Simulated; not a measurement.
# Au4S8Yb4, PBEsol: a self-consistent calculation at fixed positions

Program: an electronic-structure code (development build), plane waves with its own PAW datasets. The cell is a known structure type with other elements put in, at an estimated volume. It was generated, and needn't be a real material.

## Input

Lengths are in Å, energies in eV and positions fractional. Keys for the starting density, mixing and convergence are left out.

```yaml
crystal:
  lattice:
    - [13.453817, 0.0, 0.0]
    - [0.0, 3.998495, 0.0]
    - [0.0, 0.0, 6.365433]
  atoms:
    - { symbol: Au, position: [0.4454, 0.25, 0.3923] }
    - { symbol: Au, position: [0.0546, 0.75, 0.8923] }
    - { symbol: Au, position: [0.9454, 0.25, 0.1077] }
    - { symbol: Au, position: [0.5546, 0.75, 0.6077] }
    - { symbol: S, position: [0.2906, 0.25, 0.2261] }
    - { symbol: S, position: [0.2094, 0.75, 0.7261] }
    - { symbol: S, position: [0.7906, 0.25, 0.2739] }
    - { symbol: S, position: [0.7094, 0.75, 0.7739] }
    - { symbol: Yb, position: [0.13481, 0.25, 0.49404] }
    - { symbol: Yb, position: [0.36519, 0.75, 0.99404] }
    - { symbol: Yb, position: [0.63481, 0.25, 0.00596] }
    - { symbol: Yb, position: [0.86519, 0.75, 0.50596] }
    - { symbol: S, position: [0.4616, 0.25, 0.763] }
    - { symbol: S, position: [0.0384, 0.75, 0.263] }
    - { symbol: S, position: [0.9616, 0.25, 0.737] }
    - { symbol: S, position: [0.5384, 0.75, 0.237] }
kpoints:
  mp_grid: { grid: [2, 5, 3], shift: [0.5, 0.5, 0.5] }
magnetization:
  spin_polarized: false
scf:
  occupations: { method: fermi_dirac }
  lower_state_search: "off"
hamiltonian:
  pseudopotentials: { kind: paw }
  xc: pbesol
basis:
  ecutwfc: 420
```

## Result

- Free energy: -113829.2864 eV per cell, -7114.3304 eV per atom (its zero depends on the PAW datasets)
- Energy extrapolated to zero smearing: -113828.9073 eV per cell
- Valence electrons: 220
- k-points at the start of the run: 6
- Spin: not polarised

Electrons near each atom are the smooth valence density's integral over a sphere (radii in Å: Au 1.40, S 1.32, Yb 1.40). The spheres may overlap, only waves up to 11 Å⁻¹ are summed, and the values aren't ionic charges.

| Atom | Electrons |
|---|---|
| Au 1 | 18.04 |
| Au 2 | 18.04 |
| Au 3 | 18.04 |
| Au 4 | 18.04 |
| S 5 | 5.46 |
| S 6 | 5.46 |
| S 7 | 5.46 |
| S 8 | 5.46 |
| Yb 9 | 22.05 |
| Yb 10 | 22.05 |
| Yb 11 | 22.05 |
| Yb 12 | 22.05 |
| S 13 | 5.49 |
| S 14 | 5.49 |
| S 15 | 5.49 |
| S 16 | 5.49 |

Long-wave Fourier components of the smooth valence density, as its integral over the cell times exp(-iG·r), in electrons:

| h k l | d, Å | Re | Im |
|---|---|---|---|
| 2 0 0 | 6.727 | 42.1 | 0.00 |
| 1 0 1 | 5.754 | -9.83 | 0.00 |
| 1 0 -1 | 5.754 | -9.83 | 0.00 |
| 2 0 1 | 4.624 | 21.7 | 0.00 |
| 2 0 -1 | 4.624 | -21.7 | 0.00 |
| 3 0 1 | 3.666 | 82.1 | 0.00 |
| 3 0 -1 | 3.666 | 82.1 | 0.00 |
| 2 1 0 | 3.437 | -24.8 | 0.00 |
| 2 -1 0 | 3.437 | 24.8 | 0.00 |
| 0 1 1 | 3.386 | -34.7 | 0.00 |
| 0 1 -1 | 3.386 | 34.7 | 0.00 |
| 4 0 0 | 3.364 | -44.0 | 0.00 |
| 1 1 1 | 3.284 | 62.7 | 0.00 |
| 1 1 -1 | 3.284 | 62.7 | 0.00 |

This state isn't known to be the ground state.
